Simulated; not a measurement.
# F6PtMn, r2SCAN +U: a self-consistent calculation at fixed positions

Program: an electronic-structure code (development build), plane waves with its own PAW datasets. The cell is strained, with displaced atoms. It was generated, and needn't be a real material.

## Input

Lengths are in Å, energies in eV and positions fractional. Keys for the starting density, mixing and convergence are left out.

```yaml
crystal:
  lattice:
    - [5.096777, -0.043424, 0.023673]
    - [-2.585995, 4.426723, -0.011248]
    - [0.047131, -2.936037, 4.809785]
  atoms:
    - { symbol: F, position: [0.259935, 0.892887, 0.728325] }
    - { symbol: F, position: [0.873867, 0.101855, 0.767794] }
    - { symbol: F, position: [0.608493, 0.438463, 0.754082] }
    - { symbol: F, position: [0.761794, 0.089842, 0.23169] }
    - { symbol: F, position: [0.158641, 0.904485, 0.245897] }
    - { symbol: F, position: [0.305982, 0.4987, 0.268561] }
    - { symbol: Pt, position: [0.96965, 0.964929, 0.956237] }
    - { symbol: Mn, position: [0.489177, 0.988017, 0.50957] }
kpoints:
  mp_grid: { grid: [4, 5, 4], shift: [0.5, 0.0, 0.5] }
magnetization:
  spin_polarized: true
scf:
  occupations: { method: fermi_dirac }
hamiltonian:
  pseudopotentials: { kind: paw }
  xc: r2scan
  hubbard:
    projectors: all-electron-ortho-atomic
    sites: [{ species: Mn, l: d, u_eff: 5.96 }]
basis:
  ecutwfc: 500
```

## Result

- Free energy: -21294.4679 eV per cell, -2661.8085 eV per atom (its zero depends on the PAW datasets)
- Energy extrapolated to zero smearing: -21294.4626 eV per cell
- Valence electrons: 75
- k-points at the start of the run: 40
- Spin: collinear
- Total spin moment of the cell: about 5.0 μB

Electrons near each atom are the smooth valence density's integral over a sphere (radii in Å: F 0.96, Pt 1.40, Mn 1.40). The spheres may overlap, only waves up to 11 Å⁻¹ are summed, and the values aren't ionic charges. The spin moments are the program's own, from other spheres that don't overlap.

| Atom | Electrons | Spin moment, μB |
|---|---|---|
| F 1 | 6.85 | 0.02 |
| F 2 | 6.96 | 0.02 |
| F 3 | 6.79 | 0.02 |
| F 4 | 6.76 | 0.02 |
| F 5 | 6.74 | 0.01 |
| F 6 | 6.75 | 0.00 |
| Pt 7 | 17.63 | 0.19 |
| Mn 8 | 15.34 | 3.65 |

Eigenvalues of the Hubbard occupation matrices (spin up; spin down):

- Mn 8 3d: 0.81 0.97 0.99 1.00 1.00; 0.03 0.03 0.04 0.07 0.10

Long-wave Fourier components of the smooth valence density, as its integral over the cell times exp(-iG·r), in electrons:

| h k l | d, Å | Re | Im |
|---|---|---|---|
| 0 0 1 | 4.810 | 1.40 | 4.41 |
| 1 -1 0 | 4.238 | 0.18 | 0.81 |
| 0 1 -1 | 4.212 | 0.34 | -3.40 |
| 1 0 0 | 4.200 | 2.01 | -1.13 |
| 1 -1 1 | 3.797 | 32.3 | 3.79 |
| 0 1 0 | 3.760 | 31.5 | 1.66 |
| 1 0 -1 | 3.730 | 31.2 | 5.56 |
| 1 0 1 | 2.796 | 13.4 | 4.66 |
| 0 1 -2 | 2.790 | 11.0 | 3.23 |
| 1 -1 -1 | 2.790 | 11.8 | -2.17 |
| 1 -2 1 | 2.563 | 3.67 | 1.48 |
| 2 -1 0 | 2.548 | 7.55 | 6.57 |
| 1 1 -1 | 2.526 | 7.15 | 0.29 |
| 1 -1 2 | 2.429 | -2.78 | 6.79 |

This state isn't known to be the ground state.
